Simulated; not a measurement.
# P2Lu, PBE: a self-consistent calculation at fixed positions

Program: an electronic-structure code (development build), plane waves with its own PAW datasets. The cell is a known structure type with other elements put in, then strained and with its atoms displaced. It was generated, and needn't be a real material.

## Input

Lengths are in Å, energies in eV and positions fractional. Keys for the starting density, mixing and convergence are left out.

```yaml
crystal:
  lattice:
    - [4.630071, -0.073667, -0.043287]
    - [-2.378833, 4.081929, 0.018836]
    - [-0.028297, -0.002119, 3.141276]
  atoms:
    - { symbol: P, position: [0.36391, 0.631047, 0.444905] }
    - { symbol: P, position: [0.642151, 0.325351, 0.558475] }
    - { symbol: Lu, position: [0.094423, 0.050494, 0.97454] }
kpoints:
  mp_grid: { grid: [5, 5, 6], shift: [0.5, 0.0, 0.0] }
magnetization:
  spin_polarized: false
scf:
  occupations: { method: fermi_dirac }
  lower_state_search: "off"
hamiltonian:
  pseudopotentials: { kind: paw }
  xc: pbe
basis:
  ecutwfc: 420
```

## Result

- Free energy: -16244.3933 eV per cell, -5414.7978 eV per atom (its zero depends on the PAW datasets)
- Energy extrapolated to zero smearing: -16244.3565 eV per cell
- Valence electrons: 35
- k-points at the start of the run: 76
- Spin: not polarised

Electrons near each atom are the smooth valence density's integral over a sphere (radii in Å: P 1.39, Lu 1.40). The spheres may overlap, only waves up to 11 Å⁻¹ are summed, and the values aren't ionic charges.

| Atom | Electrons |
|---|---|
| P 1 | 4.39 |
| P 2 | 4.49 |
| Lu 3 | 22.97 |

Long-wave Fourier components of the smooth valence density, as its integral over the cell times exp(-iG·r), in electrons:

| h k l | d, Å | Re | Im |
|---|---|---|---|
| 1 -1 0 | 4.073 | 17.7 | -5.21 |
| 0 1 0 | 4.044 | 15.6 | -6.72 |
| 1 0 0 | 3.963 | 12.7 | -11.0 |
| 0 0 1 | 3.141 | 13.7 | 2.86 |
| 1 -1 -1 | 2.506 | 13.6 | -6.41 |
| 0 1 -1 | 2.483 | 13.9 | -6.88 |
| 1 0 -1 | 2.482 | 12.7 | -10.3 |
| 0 1 1 | 2.478 | 16.6 | -2.15 |
| 1 -1 1 | 2.469 | 16.1 | -1.92 |
| 1 0 1 | 2.442 | 14.2 | -6.31 |
| 1 -2 0 | 2.362 | 16.2 | 0.12 |
| 2 -1 0 | 2.314 | 10.6 | -11.2 |
| 1 1 0 | 2.298 | 10.1 | -11.0 |
| 2 -2 0 | 2.036 | 10.3 | -6.52 |

This state isn't known to be the ground state.
